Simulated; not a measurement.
# CrO2Cu, PBE +U: a self-consistent calculation at fixed positions

Program: an electronic-structure code (development build), plane waves with its own PAW datasets. The cell is a known structure type with other elements put in, then strained and with its atoms displaced. It was generated, and needn't be a real material.

## Input

Lengths are in Å, energies in eV and positions fractional. Keys for the starting density, mixing and convergence are left out.

```yaml
crystal:
  lattice:
    - [2.834133, 0.09722, 0.060513]
    - [-1.332871, 2.517755, -0.018541]
    - [0.068949, -1.682945, 5.931619]
  atoms:
    - { symbol: Cr, position: [0.504994, 0.998638, 0.5076] }
    - { symbol: O, position: [0.123381, 0.237159, 0.335581] }
    - { symbol: O, position: [0.880059, 0.770719, 0.665559] }
    - { symbol: Cu, position: [0.996234, 0.994743, 0.002308] }
kpoints:
  mp_grid: { grid: [7, 7, 3], shift: [0.5, 0.5, 0.0] }
magnetization:
  spin_polarized: true
scf:
  occupations: { method: fermi_dirac }
hamiltonian:
  pseudopotentials: { kind: paw }
  xc: pbe
  hubbard:
    projectors: atomic
    sites:
      - { species: Cr, l: d, u_eff: 2.04 }
      - { species: Cu, l: d, u_eff: 6.19 }
      - { species: O, l: p, u_eff: 3.84 }
basis:
  ecutwfc: 420
```

## Result

- Free energy: -11134.3213 eV per cell, -2783.5803 eV per atom (its zero depends on the PAW datasets)
- Energy extrapolated to zero smearing: -11134.3212 eV per cell
- Valence electrons: 45
- k-points at the start of the run: 74
- Spin: collinear
- Total spin moment of the cell: about 3.0 μB

Electrons near each atom are the smooth valence density's integral over a sphere (radii in Å: Cr 1.40, O 0.95, Cu 1.40). The spheres may overlap, only waves up to 11 Å⁻¹ are summed, and the values aren't ionic charges. The spin moments are the program's own, from other spheres that don't overlap.

| Atom | Electrons | Spin moment, μB |
|---|---|---|
| Cr 1 | 14.52 | 2.32 |
| O 2 | 5.81 | -0.01 |
| O 3 | 5.85 | -0.01 |
| Cu 4 | 18.45 | 0.01 |

Long-wave Fourier components of the smooth valence density, as its integral over the cell times exp(-iG·r), in electrons:

| h k l | d, Å | Re | Im |
|---|---|---|---|
| 0 0 1 | 5.935 | -0.47 | 0.34 |
| 0 0 2 | 2.968 | 19.3 | -1.26 |
| 1 0 0 | 2.538 | 10.9 | 0.52 |
| 0 1 -1 | 2.533 | 11.5 | 0.03 |
| 0 1 0 | 2.467 | 22.1 | 0.49 |
| 1 0 -1 | 2.424 | 22.7 | 0.61 |
| 1 -1 0 | 2.377 | 10.8 | 0.27 |
| 1 -1 1 | 2.344 | 21.7 | -0.96 |
| 1 0 1 | 2.252 | 13.1 | -0.38 |
| 0 1 -2 | 2.214 | 13.2 | 1.64 |
| 1 -1 -1 | 2.090 | 12.7 | 0.00 |
| 0 1 1 | 2.087 | -0.96 | 0.66 |
| 1 0 -2 | 2.033 | -1.09 | 0.20 |
| 1 -1 2 | 2.026 | -0.85 | 0.42 |

This state isn't known to be the ground state.
